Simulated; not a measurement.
# O6Au4, PBE: a self-consistent calculation at fixed positions

Program: an electronic-structure code (development build), plane waves with its own PAW datasets. The cell is a slab in vacuum. It was generated, and needn't be a real material.

## Input

Lengths are in Å, energies in eV and positions fractional. Keys for the starting density, mixing and convergence are left out.

```yaml
crystal:
  lattice:
    - [3.922337, 0.0, 0.0]
    - [1.595294, 5.448374, 0.0]
    - [0.0, 0.0, 14.138069]
  atoms:
    - { symbol: O, position: [0.187794, 0.056558, 0.339547] }
    - { symbol: O, position: [0.188242, 0.519445, 0.114851] }
    - { symbol: O, position: [0.221325, 0.599633, 0.41379] }
    - { symbol: O, position: [0.752826, 0.516251, 0.2639] }
    - { symbol: O, position: [0.233241, 0.038163, 0.040462] }
    - { symbol: O, position: [0.767072, 0.998494, 0.188168] }
    - { symbol: Au, position: [0.006882, 0.785495, 0.298403] }
    - { symbol: Au, position: [0.743068, 0.32699, 0.384321] }
    - { symbol: Au, position: [0.010149, 0.251595, 0.154206] }
    - { symbol: Au, position: [0.734419, 0.779254, 0.069569] }
kpoints:
  mp_grid: { grid: [5, 4, 1], shift: [0.5, 0.0, 0.0] }
magnetization:
  spin_polarized: false
scf:
  occupations: { method: fermi_dirac }
  lower_state_search: "off"
hamiltonian:
  pseudopotentials: { kind: paw }
  xc: pbe
basis:
  ecutwfc: 420
```

## Result

- Free energy: -55984.0004 eV per cell, -5598.4000 eV per atom (its zero depends on the PAW datasets)
- Energy extrapolated to zero smearing: -55983.9207 eV per cell
- Valence electrons: 112
- k-points at the start of the run: 11
- Spin: not polarised

Electrons near each atom are the smooth valence density's integral over a sphere (radii in Å: O 0.95, Au 1.40). The spheres may overlap, only waves up to 11 Å⁻¹ are summed, and the values aren't ionic charges.

| Atom | Electrons |
|---|---|
| O 1 | 5.54 |
| O 2 | 5.56 |
| O 3 | 5.46 |
| O 4 | 5.54 |
| O 5 | 5.45 |
| O 6 | 5.61 |
| Au 7 | 18.09 |
| Au 8 | 17.72 |
| Au 9 | 18.07 |
| Au 10 | 17.70 |

Long-wave Fourier components of the smooth valence density, as the integral over the cell of the density times exp(-iG·r), in electrons:

| h k l | d, Å | Re | Im |
|---|---|---|---|
| 0 0 1 | 14.138 | 11.5 | -77.8 |
| 0 0 2 | 7.069 | -10.9 | -3.55 |
| 0 1 0 | 5.448 | -0.52 | 2.50 |
| 0 1 1 | 5.084 | 11.3 | 9.25 |
| 0 1 -1 | 5.084 | 11.9 | 7.20 |
| 0 0 3 | 4.713 | 12.8 | -28.3 |
| 0 1 2 | 4.315 | 0.52 | -5.95 |
| 0 1 -2 | 4.315 | -1.76 | 9.94 |
| 1 0 0 | 3.764 | 30.9 | 16.3 |
| 1 0 1 | 3.638 | 15.1 | -24.8 |
| 1 0 -1 | 3.638 | -8.86 | 28.1 |
| 1 1 0 | 3.607 | 1.48 | -5.50 |
| 0 1 3 | 3.564 | -1.66 | 22.7 |
| 0 1 -3 | 3.564 | 10.4 | 10.8 |

This state isn't known to be the ground state.
